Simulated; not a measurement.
# Cu2Si2Sr, a composed functional: a self-consistent calculation at fixed positions

Program: an electronic-structure code (development build), plane waves with its own PAW datasets. The cell is strained, with displaced atoms. It was generated, and needn't be a real material.

## Input

Lengths are in Å, energies in eV and positions fractional. Keys for the starting density, mixing and convergence are left out.

```yaml
crystal:
  lattice:
    - [0.083683, 4.27967, -0.075591]
    - [4.254941, 0.083683, 0.003017]
    - [2.16572, 2.271666, -5.056251]
  atoms:
    - { symbol: Cu, position: [0.79317, 0.344815, 0.483009], spin: 1.0 }
    - { symbol: Cu, position: [0.25924, 0.724266, 0.485852], spin: 1.0 }
    - { symbol: Si, position: [0.39907, 0.384813, 0.235334], spin: 0.0 }
    - { symbol: Si, position: [0.592368, 0.597973, 0.744789], spin: 0.0 }
    - { symbol: Sr, position: [0.038574, 0.018622, 0.967653], spin: 0.0 }
kpoints:
  mp_grid: { grid: [3, 3, 2], shift: [0, 0, 0] }
magnetization:
  spin_polarized: true
scf:
  occupations: { method: fermi_dirac }
hamiltonian:
  pseudopotentials: { kind: paw }
  xc:
    exchange: hjs_pbesol
    correlation: pbesol
    exx: { coeff: 0.205, omega: 0.152 }
basis:
  ecutwfc: 420
```

## Result

The hybrid ran on the mesh above. Its free energy and density were then corrected to a 5×5×4 mesh, by adding the change that a PBEsol run showed between the two meshes.

- Free energy: -17951.2208 eV per cell, -3590.2442 eV per atom (its zero depends on the PAW datasets)
- Valence electrons: 56
- k-points at the start of the run: 10
- Spin: collinear, with every site's spin moment under 0.01 μB

Electrons near each atom are the smooth valence density's integral over a sphere (radii in Å: Cu 1.40, Si 1.40, Sr 1.40). The spheres may overlap, only waves up to 11 Å⁻¹ are summed, and the values aren't ionic charges.

| Atom | Electrons |
|---|---|
| Cu 1 | 18.83 |
| Cu 2 | 18.72 |
| Si 3 | 3.36 |
| Si 4 | 3.56 |
| Sr 5 | 8.11 |

Long-wave Fourier components of the smooth valence density, as its integral over the cell times exp(-iG·r), in electrons:

| h k l | d, Å | Re | Im |
|---|---|---|---|
| 0 0 1 | 5.018 | -26.8 | -1.87 |
| 1 0 1 | 3.985 | 0.66 | -0.24 |
| 0 1 0 | 3.919 | -8.63 | 1.71 |
| 0 1 1 | 3.912 | 15.2 | -1.17 |
| 1 0 0 | 3.884 | 6.12 | -2.10 |
| 1 1 1 | 3.076 | -18.3 | 6.98 |
| 1 -1 0 | 2.958 | -21.5 | -2.08 |
| 1 0 2 | 2.681 | 7.49 | 0.91 |
| 1 1 2 | 2.651 | 27.6 | -4.44 |
| 0 1 -1 | 2.632 | 14.3 | -4.40 |
| 0 1 2 | 2.626 | -5.03 | 1.53 |
| 1 1 0 | 2.595 | 26.2 | -10.2 |
| 1 0 -1 | 2.590 | 1.05 | -0.81 |
| 1 -1 1 | 2.578 | 29.4 | 4.17 |

This state isn't known to be the ground state.
